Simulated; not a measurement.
# Cr2Pt4Ga6, r2SCAN: a self-consistent calculation at fixed positions

Program: an electronic-structure code (development build), plane waves with its own PAW datasets. The cell is a known structure type with other elements put in, then strained and with its atoms displaced. It was generated, and needn't be a real material.

## Input

Lengths are in Å, energies in eV and positions fractional. Keys for the starting density, mixing and convergence are left out.

```yaml
crystal:
  lattice:
    - [3.604987, 0.027247, -0.085063]
    - [0.071559, 9.104389, -0.274721]
    - [-0.133843, -0.164588, 5.473441]
  atoms:
    - { symbol: Cr, position: [0.955765, 0.596836, 0.929234] }
    - { symbol: Cr, position: [0.004808, 0.358604, 0.449734] }
    - { symbol: Pt, position: [0.513809, 0.043122, 0.004932] }
    - { symbol: Pt, position: [0.53787, 0.960892, 0.492453] }
    - { symbol: Pt, position: [0.047806, 0.269982, 0.04459] }
    - { symbol: Pt, position: [0.920911, 0.712839, 0.536856] }
    - { symbol: Ga, position: [0.482273, 0.245896, 0.6726] }
    - { symbol: Ga, position: [0.598289, 0.792181, 0.193199] }
    - { symbol: Ga, position: [0.572805, 0.411687, 0.19506] }
    - { symbol: Ga, position: [0.44723, 0.578954, 0.677767] }
    - { symbol: Ga, position: [0.045759, 0.125801, 0.299382] }
    - { symbol: Ga, position: [0.96493, 0.850478, 0.838921] }
kpoints:
  mp_grid: { grid: [5, 2, 4], shift: [0.0, 0.0, 0.0] }
magnetization:
  spin_polarized: false
scf:
  occupations: { method: fermi_dirac, width: 0.1203 }
  lower_state_search: "off"
hamiltonian:
  pseudopotentials: { kind: paw }
  xc: r2scan
basis:
  ecutwfc: 500
```

## Result

- Free energy: -79647.2498 eV per cell, -6637.2708 eV per atom (its zero depends on the PAW datasets)
- Energy extrapolated to zero smearing: -79647.0229 eV per cell
- Valence electrons: 178
- k-points at the start of the run: 22
- Spin: not polarised

Electrons near each atom are the smooth valence density's integral over a sphere (radii in Å: Cr 1.40, Pt 1.40, Ga 1.40). The spheres may overlap, only waves up to 11 Å⁻¹ are summed, and the values aren't ionic charges.

| Atom | Electrons |
|---|---|
| Cr 1 | 13.69 |
| Cr 2 | 14.09 |
| Pt 3 | 17.29 |
| Pt 4 | 17.33 |
| Pt 5 | 17.88 |
| Pt 6 | 17.77 |
| Ga 7 | 12.33 |
| Ga 8 | 12.77 |
| Ga 9 | 12.82 |
| Ga 10 | 12.84 |
| Ga 11 | 13.59 |
| Ga 12 | 13.21 |

Long-wave Fourier components of the smooth valence density, as its integral over the cell times exp(-iG·r), in electrons:

| h k l | d, Å | Re | Im |
|---|---|---|---|
| 0 1 0 | 9.091 | 5.61 | -3.32 |
| 0 0 1 | 5.461 | -0.74 | -2.72 |
| 0 1 -1 | 4.810 | 21.3 | -1.20 |
| 0 1 1 | 4.563 | -15.4 | -15.7 |
| 0 2 0 | 4.546 | -13.0 | 2.00 |
| 1 0 0 | 3.602 | 1.80 | 14.1 |
| 0 2 -1 | 3.601 | -9.86 | -5.55 |
| 0 2 1 | 3.396 | 16.3 | -5.86 |
| 1 1 0 | 3.364 | -33.6 | 0.78 |
| 1 -1 0 | 3.333 | 1.96 | 0.51 |
| 1 0 -1 | 3.074 | -0.76 | 0.30 |
| 0 3 0 | 3.030 | 15.5 | 5.37 |
| 1 1 -1 | 2.953 | 32.8 | -4.83 |
| 1 0 1 | 2.943 | 9.16 | -0.97 |

This state isn't known to be the ground state.
